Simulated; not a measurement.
# ScPd2In, PBE: a self-consistent calculation at fixed positions

Program: an electronic-structure code (development build), plane waves with its own PAW datasets. The cell is a known structure type with other elements put in, then strained and with its atoms displaced. It was generated, and needn't be a real material.

## Input

Lengths are in Å, energies in eV and positions fractional. Keys for the starting density, mixing and convergence are left out.

```yaml
crystal:
  lattice:
    - [-0.042512, 3.264751, 3.234329]
    - [3.235121, -0.075285, 3.267102]
    - [3.213362, 3.275765, -0.053526]
  atoms:
    - { symbol: Sc, position: [0.488921, 0.501058, 0.512309] }
    - { symbol: Pd, position: [0.235623, 0.262103, 0.249976] }
    - { symbol: Pd, position: [0.748389, 0.778068, 0.751044] }
    - { symbol: In, position: [0.018494, 0.965657, 0.005842] }
kpoints:
  mp_grid: { grid: [5, 5, 5], shift: [0.0, 0.0, 0.0] }
magnetization:
  spin_polarized: false
scf:
  occupations: { method: fermi_dirac }
  lower_state_search: "off"
hamiltonian:
  pseudopotentials: { kind: paw }
  xc: pbe
basis:
  ecutwfc: 420
```

## Result

- Free energy: -21682.4990 eV per cell, -5420.6247 eV per atom (its zero depends on the PAW datasets)
- Energy extrapolated to zero smearing: -21682.4585 eV per cell
- Valence electrons: 60
- k-points at the start of the run: 63
- Spin: not polarised

Electrons near each atom are the smooth valence density's integral over a sphere (radii in Å: Sc 1.40, Pd 1.40, In 1.40). The spheres may overlap, only waves up to 11 Å⁻¹ are summed, and the values aren't ionic charges.

| Atom | Electrons |
|---|---|
| Sc 1 | 9.59 |
| Pd 2 | 17.36 |
| Pd 3 | 17.37 |
| In 4 | 11.64 |

Long-wave Fourier components of the smooth valence density, as its integral over the cell times exp(-iG·r), in electrons:

| h k l | d, Å | Re | Im |
|---|---|---|---|
| 0 1 0 | 3.833 | 2.70 | 1.82 |
| 0 0 1 | 3.799 | 1.65 | 0.25 |
| 1 0 0 | 3.783 | 2.59 | -1.51 |
| 1 1 1 | 3.718 | -1.02 | 0.86 |
| 1 0 1 | 3.307 | -10.1 | -2.49 |
| 1 1 0 | 3.277 | -9.90 | 3.14 |
| 0 1 1 | 3.245 | -9.88 | 4.09 |
| 0 1 -1 | 2.359 | 28.9 | -0.45 |
| 1 -1 0 | 2.339 | 28.3 | 1.68 |
| 1 0 -1 | 2.313 | 28.4 | 1.21 |
| 1 2 1 | 2.298 | 27.5 | -2.15 |
| 2 1 1 | 2.297 | 28.1 | -0.55 |
| 1 1 2 | 2.293 | 28.1 | -1.75 |
| 1 -1 1 | 2.013 | 0.28 | -1.75 |

This state isn't known to be the ground state.
